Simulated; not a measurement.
# AlNS2C2H8, r2SCAN: a self-consistent calculation at fixed positions

Program: an electronic-structure code (development build), plane waves with its own PAW datasets. The system is an isolated atom, molecule or cluster in a periodic box.

## Input

Lengths are in Å, energies in eV and positions fractional. Keys for the starting density, mixing and convergence are left out.

```yaml
crystal:
  lattice:
    - [15.608625, 0.0, 0.0]
    - [0.0, 16.994158, 0.0]
    - [0.0, 0.0, 15.483451]
  atoms:
    - { symbol: Al, position: [0.522924441, 0.57419787, 0.497597046] }
    - { symbol: "N", position: [0.605147329, 0.508633173, 0.542831774] }
    - { symbol: S, position: [0.632942468, 0.444250554, 0.462473177] }
    - { symbol: C, position: [0.410036766, 0.536232192, 0.444844707] }
    - { symbol: C, position: [0.541646275, 0.39680788, 0.427513485] }
    - { symbol: S, position: [0.555541673, 0.453526747, 0.629975044] }
    - { symbol: H, position: [0.543278168, 0.662868659, 0.492701138] }
    - { symbol: H, position: [0.367057532, 0.57717827, 0.446934643] }
    - { symbol: H, position: [0.423193586, 0.518807096, 0.384070787] }
    - { symbol: H, position: [0.389222421, 0.482354456, 0.481439865] }
    - { symbol: H, position: [0.552012496, 0.337131341, 0.416228041] }
    - { symbol: H, position: [0.492299376, 0.405026026, 0.469926379] }
    - { symbol: H, position: [0.522532651, 0.425469358, 0.370024956] }
    - { symbol: H, position: [0.559991639, 0.381591267, 0.588030564] }
kpoints:
  mp_grid: { grid: [1, 1, 1], shift: [0.0, 0.0, 0.0] }
magnetization:
  spin_polarized: false
scf:
  occupations: { method: gaussian, width: 0.0205 }
  lower_state_search: "off"
hamiltonian:
  pseudopotentials: { kind: paw }
  xc: r2scan
basis:
  ecutwfc: 500
```

## Result

- Free energy: -3366.2918 eV per cell, -240.4494 eV per atom (its zero depends on the PAW datasets)
- Energy extrapolated to zero smearing: -3366.2918 eV per cell
- Valence electrons: 36
- k-points at the start of the run: 1
- Spin: not polarised

Electrons near each atom are the smooth valence density's integral over a sphere (radii in Å: Al 1.40, N 1.02, S 1.32, C 1.06, H 0.66). The spheres may overlap, only waves up to 11 Å⁻¹ are summed, and the values aren't ionic charges.

| Atom | Electrons |
|---|---|
| Al 1 | 2.64 |
| N 2 | 5.12 |
| S 3 | 5.98 |
| C 4 | 4.64 |
| C 5 | 4.81 |
| S 6 | 5.59 |
| H 7 | 0.71 |
| H 8 | 1.04 |
| H 9 | 0.98 |
| H 10 | 0.83 |
| H 11 | 0.93 |
| H 12 | 0.96 |
| H 13 | 0.93 |
| H 14 | 0.73 |

Long-wave Fourier components of the smooth valence density, as its integral over the cell times exp(-iG·r), in electrons:

| h k l | d, Å | Re | Im |
|---|---|---|---|
| 0 1 0 | 16.994 | -31.8 | -4.76 |
| 1 0 0 | 15.609 | -30.1 | 7.96 |
| 0 0 1 | 15.483 | -31.3 | -0.86 |
| 1 1 0 | 11.496 | 29.7 | -2.81 |
| 1 -1 0 | 11.496 | 23.0 | -11.0 |
| 0 1 1 | 11.445 | 27.4 | 3.94 |
| 0 1 -1 | 11.445 | 27.9 | 3.30 |
| 1 0 1 | 10.992 | 23.9 | -6.38 |
| 1 0 -1 | 10.992 | 28.1 | -7.42 |
| 1 1 1 | 9.230 | -23.2 | 2.34 |
| 1 1 -1 | 9.230 | -27.9 | 3.52 |
| 1 -1 1 | 9.230 | -18.0 | 9.57 |
| 1 -1 -1 | 9.230 | -21.8 | 8.55 |
| 0 2 0 | 8.497 | 21.8 | 7.75 |

This state isn't known to be the ground state.
